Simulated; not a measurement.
# ZrBaO3, PBEsol with spin-orbit coupling: a self-consistent calculation at fixed positions

Program: an electronic-structure code (development build), plane waves with its own PAW datasets. The cell is strained, with displaced atoms. It was generated, and needn't be a real material.

## Input

Lengths are in Å, energies in eV and positions fractional. Keys for the starting density, mixing and convergence are left out.

```yaml
crystal:
  lattice:
    - [4.168055, 0.010692, 0.022221]
    - [0.010692, 4.225343, 0.008173]
    - [0.022221, 0.008173, 4.029628]
  atoms:
    - { symbol: Zr, position: [0.995871, 0.998982, 0.992574] }
    - { symbol: Ba, position: [0.496915, 0.493572, 0.503529] }
    - { symbol: O, position: [0.504654, 0.999178, 0.995327] }
    - { symbol: O, position: [0.008471, 0.505484, 0.988299] }
    - { symbol: O, position: [0.009806, 0.00657, 0.494045] }
kpoints:
  mp_grid: { grid: [4, 4, 5], shift: [0.5, 0.5, 0.5] }
magnetization:
  noncollinear: true
  spin_orbit: true
scf:
  occupations: { method: fermi_dirac }
hamiltonian:
  pseudopotentials: { kind: paw_fr }
  xc: pbesol
basis:
  ecutwfc: 420
```

## Result

- Free energy: -11688.3876 eV per cell, -2337.6775 eV per atom (its zero depends on the PAW datasets)
- Energy extrapolated to zero smearing: -11688.3876 eV per cell
- Valence electrons: 40
- k-points at the start of the run: 40
- Spin: spinor wavefunctions, with every site's spin moment under 0.01 μB

Electrons near each atom are the smooth valence density's integral over a sphere (radii in Å: Zr 1.40, Ba 1.40, O 0.95). The spheres may overlap, only waves up to 11 Å⁻¹ are summed, and the values aren't ionic charges.

| Atom | Electrons |
|---|---|
| Zr 1 | 10.66 |
| Ba 2 | 7.39 |
| O 3 | 5.72 |
| O 4 | 5.70 |
| O 5 | 5.77 |

Long-wave Fourier components of the smooth valence density, as its integral over the cell times exp(-iG·r), in electrons:

| h k l | d, Å | Re | Im |
|---|---|---|---|
| 0 1 0 | 4.225 | 7.72 | -0.18 |
| 1 0 0 | 4.168 | 7.68 | -0.35 |
| 0 0 1 | 4.029 | 7.63 | 0.82 |
| 1 1 0 | 2.975 | 4.67 | 0.44 |
| 1 -1 0 | 2.960 | 4.63 | 0.19 |
| 0 1 1 | 2.922 | 4.49 | 0.36 |
| 1 0 1 | 2.913 | 4.45 | 0.61 |
| 0 1 -1 | 2.910 | 4.49 | 0.70 |
| 1 0 -1 | 2.881 | 4.35 | 0.16 |
| 1 1 1 | 2.405 | -9.00 | 0.56 |
| 1 -1 1 | 2.391 | -8.93 | 0.13 |
| 1 1 -1 | 2.381 | -8.78 | 1.12 |
| 1 -1 -1 | 2.380 | -8.84 | 0.68 |
| 0 2 0 | 2.113 | 14.6 | -0.33 |

This state isn't known to be the ground state.
